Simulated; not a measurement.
# Co, a composed functional: a self-consistent calculation at fixed positions

Program: an electronic-structure code (development build), plane waves with its own PAW datasets. The cell is a known structure type with other elements put in, at an estimated volume. It was generated, and needn't be a real material.

## Input

Lengths are in Å, energies in eV and positions fractional. Keys for the starting density, mixing and convergence are left out.

```yaml
crystal:
  lattice:
    - [-1.42189, 1.42189, 1.42189]
    - [1.42189, -1.42189, 1.42189]
    - [1.42189, 1.42189, -1.42189]
  atoms:
    - { symbol: Co, position: [0.0, 0.0, 0.0] }
kpoints:
  mp_grid: { grid: [9, 9, 9], shift: [0.5, 0.5, 0.5] }
magnetization:
  spin_polarized: false
scf:
  occupations: { method: fermi_dirac }
  lower_state_search: "off"
hamiltonian:
  pseudopotentials: { kind: paw }
  xc: { exchange: r2scan, correlation: pbesol }
basis:
  ecutwfc: 500
```

## Result

- Free energy: -5134.9139 eV per cell, -5134.9139 eV per atom (its zero depends on the PAW datasets)
- Energy extrapolated to zero smearing: -5134.8596 eV per cell
- Valence electrons: 17
- k-points at the start of the run: 35
- Spin: not polarised

Electrons near each atom are the smooth valence density's integral over a sphere (radii in Å: Co 1.39). The spheres may overlap, only waves up to 11 Å⁻¹ are summed, and the values aren't ionic charges.

| Atom | Electrons |
|---|---|
| Co 1 | 16.76 |

Long-wave Fourier components of the smooth valence density, as its integral over the cell times exp(-iG·r), in electrons:

| h k l | d, Å | Re | Im |
|---|---|---|---|
| 0 0 1 | 2.011 | 9.59 | 0.00 |
| 0 1 0 | 2.011 | 9.59 | 0.00 |
| 0 1 -1 | 2.011 | 9.59 | 0.00 |
| 1 0 0 | 2.011 | 9.59 | 0.00 |
| 1 0 -1 | 2.011 | 9.59 | 0.00 |
| 1 -1 0 | 2.011 | 9.59 | 0.00 |
| 1 1 -1 | 1.422 | 6.64 | 0.00 |
| 1 -1 1 | 1.422 | 6.64 | 0.00 |
| 1 -1 -1 | 1.422 | 6.64 | 0.00 |
| 0 1 1 | 1.161 | 4.79 | 0.00 |
| 0 1 -2 | 1.161 | 4.79 | 0.00 |
| 0 2 -1 | 1.161 | 4.79 | 0.00 |
| 1 0 1 | 1.161 | 4.79 | 0.00 |
| 1 0 -2 | 1.161 | 4.79 | 0.00 |

This state isn't known to be the ground state.
